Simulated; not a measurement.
# Pt3Y, a composed functional: a self-consistent calculation at fixed positions

Program: an electronic-structure code (development build), plane waves with its own PAW datasets. The cell matches entry 1537937 of the Crystallography Open Database, at 0.998 times its volume per atom.

## Input

Lengths are in Å, energies in eV and positions fractional. Keys for the starting density, mixing and convergence are left out.

```yaml
crystal:
  lattice:
    - [4.06649558, 0.0, 0.0]
    - [0.0, 4.06649558, 0.0]
    - [0.0, 0.0, 4.06649558]
  atoms:
    - { symbol: Pt, position: [0.0, 0.5, 0.5] }
    - { symbol: Pt, position: [0.5, 0.0, 0.5] }
    - { symbol: Pt, position: [0.5, 0.5, 0.0] }
    - { symbol: "Y", position: [0.0, 0.0, 0.0] }
kpoints:
  mp_grid: { grid: [5, 5, 5], shift: [0.5, 0.5, 0.5] }
magnetization:
  spin_polarized: false
scf:
  occupations: { method: fermi_dirac }
hamiltonian:
  pseudopotentials: { kind: paw }
  xc: { exchange: b88, correlation: pbe }
basis:
  ecutwfc: 420
```

## Result

- Free energy: -41556.4812 eV per cell, -10389.1203 eV per atom (its zero depends on the PAW datasets)
- Energy extrapolated to zero smearing: -41556.4372 eV per cell
- Valence electrons: 65
- k-points at the start of the run: 10
- Spin: not polarised

Electrons near each atom are the smooth valence density's integral over a sphere (radii in Å: Pt 1.40, Y 1.40). The spheres may overlap, only waves up to 11 Å⁻¹ are summed, and the values aren't ionic charges.

| Atom | Electrons |
|---|---|
| Pt 1 | 17.06 |
| Pt 2 | 17.06 |
| Pt 3 | 17.06 |
| Y 4 | 9.21 |

Long-wave Fourier components of the smooth valence density, as its integral over the cell times exp(-iG·r), in electrons:

| h k l | d, Å | Re | Im |
|---|---|---|---|
| 0 0 1 | 4.066 | -6.45 | 0.00 |
| 0 1 0 | 4.066 | -6.45 | 0.00 |
| 1 0 0 | 4.066 | -6.45 | 0.00 |
| 0 1 1 | 2.875 | -5.41 | 0.00 |
| 0 1 -1 | 2.875 | -5.41 | 0.00 |
| 1 0 1 | 2.875 | -5.41 | 0.00 |
| 1 0 -1 | 2.875 | -5.41 | 0.00 |
| 1 1 0 | 2.875 | -5.41 | 0.00 |
| 1 -1 0 | 2.875 | -5.41 | 0.00 |
| 1 1 1 | 2.348 | 28.3 | 0.00 |
| 1 1 -1 | 2.348 | 28.3 | 0.00 |
| 1 -1 1 | 2.348 | 28.3 | 0.00 |
| 1 -1 -1 | 2.348 | 28.3 | 0.00 |
| 0 0 2 | 2.033 | 22.5 | 0.00 |

This state isn't known to be the ground state.
